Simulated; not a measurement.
# NGeCa3, r2SCAN: a self-consistent calculation at fixed positions

Program: an electronic-structure code (development build), plane waves with its own PAW datasets. The cell is a known structure type with other elements put in, at an estimated volume, with no exact symmetry. It was generated, and needn't be a real material.

## Input

Lengths are in Å, energies in eV and positions fractional. Keys for the starting density, mixing and convergence are left out.

```yaml
crystal:
  lattice:
    - [4.7524852, -0.00389975, -0.0026979]
    - [-0.00389975, 4.74882761, 0.002829]
    - [-0.0026979, 0.002829, 4.76937612]
  atoms:
    - { symbol: "N", position: [0.518446, 0.452707, 0.503045] }
    - { symbol: Ge, position: [0.967843, 0.005835, 0.016518] }
    - { symbol: Ca, position: [0.996528, 0.516006, 0.511944] }
    - { symbol: Ca, position: [0.493414, 0.020388, 0.535338] }
    - { symbol: Ca, position: [0.502811, 0.50881, 0.024712] }
kpoints:
  mp_grid: { grid: [4, 4, 4], shift: [0.0, 0.5, 0.5] }
magnetization:
  spin_polarized: false
scf:
  occupations: { method: methfessel_paxton, width: 0.0705 }
  lower_state_search: "off"
hamiltonian:
  pseudopotentials: { kind: paw }
  xc: r2scan
basis:
  ecutwfc: 500
```

## Result

- Free energy: -10156.5849 eV per cell, -2031.3170 eV per atom (its zero depends on the PAW datasets)
- Energy extrapolated to zero smearing: -10156.5850 eV per cell
- Valence electrons: 49
- k-points at the start of the run: 32
- Spin: not polarised

Electrons near each atom are the smooth valence density's integral over a sphere (radii in Å: N 1.02, Ge 1.40, Ca 1.40). The spheres may overlap, only waves up to 11 Å⁻¹ are summed, and the values aren't ionic charges.

| Atom | Electrons |
|---|---|
| N 1 | 4.87 |
| Ge 2 | 12.86 |
| Ca 3 | 8.56 |
| Ca 4 | 8.72 |
| Ca 5 | 8.56 |

Long-wave Fourier components of the smooth valence density, as its integral over the cell times exp(-iG·r), in electrons:

| h k l | d, Å | Re | Im |
|---|---|---|---|
| 0 0 1 | 4.769 | -0.15 | -0.09 |
| 1 0 0 | 4.753 | -0.39 | 2.95 |
| 0 1 0 | 4.749 | 0.03 | -1.60 |
| 1 0 -1 | 3.368 | 7.59 | 2.90 |
| 0 1 1 | 3.367 | 8.32 | 1.97 |
| 1 0 1 | 3.365 | 8.11 | 0.77 |
| 0 1 -1 | 3.363 | 7.98 | 0.58 |
| 1 -1 0 | 3.362 | 7.67 | -0.70 |
| 1 1 0 | 3.357 | 7.96 | 2.99 |
| 1 -1 -1 | 2.750 | 20.6 | 8.35 |
| 1 -1 1 | 2.746 | 21.6 | 1.96 |
| 1 1 1 | 2.745 | 21.0 | -3.52 |
| 1 1 -1 | 2.745 | 21.1 | 2.89 |
| 0 0 2 | 2.385 | 23.7 | -5.79 |

This state isn't known to be the ground state.
